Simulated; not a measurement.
# Ti2As2Te2, PBE: a self-consistent calculation at fixed positions

Program: an electronic-structure code (development build), plane waves with its own PAW datasets. The cell matches entry 4313611 of the Crystallography Open Database, at 0.998 times its volume per atom.

## Input

Lengths are in Å, energies in eV and positions fractional. Keys for the starting density, mixing and convergence are left out.

```yaml
crystal:
  lattice:
    - [0.0, 5.24492, 0.0]
    - [3.570155, 0.0, 0.0]
    - [1.785077, 2.62246, -6.391906]
  atoms:
    - { symbol: Ti, position: [0.11847, 0.61847, 0.76306] }
    - { symbol: Ti, position: [0.88153, 0.38153, 0.23694] }
    - { symbol: As, position: [0.25672, 0.0, 0.0] }
    - { symbol: As, position: [0.74328, 0.0, 0.0] }
    - { symbol: Te, position: [0.29073, 0.29073, 0.41854] }
    - { symbol: Te, position: [0.70927, 0.70927, 0.58146] }
kpoints:
  mp_grid: { grid: [4, 5, 3], shift: [0.0, 0.0, 0.0] }
magnetization:
  spin_polarized: false
scf:
  occupations: { method: fermi_dirac }
  lower_state_search: "off"
hamiltonian:
  pseudopotentials: { kind: paw }
  xc: pbe
basis:
  ecutwfc: 420
```

## Result

- Free energy: -28675.6163 eV per cell, -4779.2694 eV per atom (its zero depends on the PAW datasets)
- Energy extrapolated to zero smearing: -28675.5946 eV per cell
- Valence electrons: 86
- k-points at the start of the run: 31
- Spin: not polarised

Electrons near each atom are the smooth valence density's integral over a sphere (radii in Å: Ti 1.40, As 1.40, Te 1.40). The spheres may overlap, only waves up to 11 Å⁻¹ are summed, and the values aren't ionic charges.

| Atom | Electrons |
|---|---|
| Ti 1 | 10.94 |
| Ti 2 | 10.94 |
| As 3 | 14.18 |
| As 4 | 14.18 |
| Te 5 | 14.19 |
| Te 6 | 14.19 |

Long-wave Fourier components of the smooth valence density, as its integral over the cell times exp(-iG·r), in electrons:

| h k l | d, Å | Re | Im |
|---|---|---|---|
| 0 0 1 | 6.392 | 4.48 | 0.00 |
| 1 0 0 | 4.852 | 6.74 | 0.00 |
| 1 0 1 | 4.852 | 6.74 | 0.00 |
| 0 1 0 | 3.439 | 4.64 | 0.00 |
| 0 1 1 | 3.439 | 4.64 | 0.00 |
| 1 0 2 | 3.307 | 3.61 | 0.00 |
| 1 0 -1 | 3.307 | 3.61 | 0.00 |
| 0 0 2 | 3.196 | 16.1 | 0.00 |
| 1 -1 0 | 2.951 | 3.32 | 0.00 |
| 1 1 1 | 2.951 | 3.32 | 0.00 |
| 0 1 2 | 2.737 | 39.0 | 0.00 |
| 0 1 -1 | 2.737 | 39.0 | 0.00 |
| 1 1 0 | 2.679 | -16.6 | 0.00 |
| 1 -1 1 | 2.679 | -16.6 | 0.00 |

This state isn't known to be the ground state.
